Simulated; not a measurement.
# COH4, PBEsol: a self-consistent calculation at fixed positions

Program: an electronic-structure code (development build), plane waves with its own PAW datasets. The system is an isolated atom, molecule or cluster in a periodic box.

## Input

Lengths are in Å, energies in eV and positions fractional. Keys for the starting density, mixing and convergence are left out.

```yaml
crystal:
  lattice:
    - [9.190242, 0.0, 0.0]
    - [0.0, 9.262, 0.0]
    - [0.0, 0.0, 10.22197]
  atoms:
    - { symbol: C, position: [0.517093231, 0.508167743, 0.432648554] }
    - { symbol: O, position: [0.43799759, 0.457191726, 0.563887718] }
    - { symbol: H, position: [0.581684423, 0.584925336, 0.457133231] }
    - { symbol: H, position: [0.570874571, 0.415074664, 0.385864123] }
    - { symbol: H, position: [0.418315577, 0.530704271, 0.376093981] }
    - { symbol: H, position: [0.533144291, 0.476355317, 0.623906019] }
kpoints:
  mp_grid: { grid: [1, 1, 1], shift: [0.0, 0.0, 0.0] }
magnetization:
  spin_polarized: false
scf:
  occupations: { method: fixed }
  lower_state_search: "off"
hamiltonian:
  pseudopotentials: { kind: paw }
  xc: pbesol
basis:
  ecutwfc: 420
```

## Result

- Free energy: -868.9196 eV per cell, -144.8199 eV per atom (its zero depends on the PAW datasets)
- Valence electrons: 14
- k-points at the start of the run: 1
- Spin: not polarised

Electrons near each atom are the smooth valence density's integral over a sphere (radii in Å: C 1.06, O 0.95, H 0.66). The spheres may overlap, only waves up to 11 Å⁻¹ are summed, and the values aren't ionic charges.

| Atom | Electrons |
|---|---|
| C 1 | 4.56 |
| O 2 | 5.68 |
| H 3 | 1.06 |
| H 4 | 0.86 |
| H 5 | 0.86 |
| H 6 | 0.81 |

Long-wave Fourier components of the smooth valence density, as its integral over the cell times exp(-iG·r), in electrons:

| h k l | d, Å | Re | Im |
|---|---|---|---|
| 0 0 1 | 10.222 | -11.9 | -0.10 |
| 0 1 0 | 9.262 | -12.8 | -1.38 |
| 1 0 0 | 9.190 | -12.5 | -1.42 |
| 0 1 1 | 6.864 | 11.6 | 1.21 |
| 0 1 -1 | 6.864 | 10.2 | 1.11 |
| 1 0 1 | 6.834 | 11.7 | 1.34 |
| 1 0 -1 | 6.834 | 9.61 | 1.16 |
| 1 1 0 | 6.524 | 11.0 | 2.61 |
| 1 -1 0 | 6.524 | 12.0 | 0.13 |
| 1 1 1 | 5.499 | -10.9 | -2.62 |
| 1 1 -1 | 5.499 | -7.68 | -1.88 |
| 1 -1 1 | 5.499 | -10.6 | 0.10 |
| 1 -1 -1 | 5.499 | -10.0 | -0.43 |
| 0 0 2 | 5.111 | 6.91 | -0.20 |

This state isn't known to be the ground state.
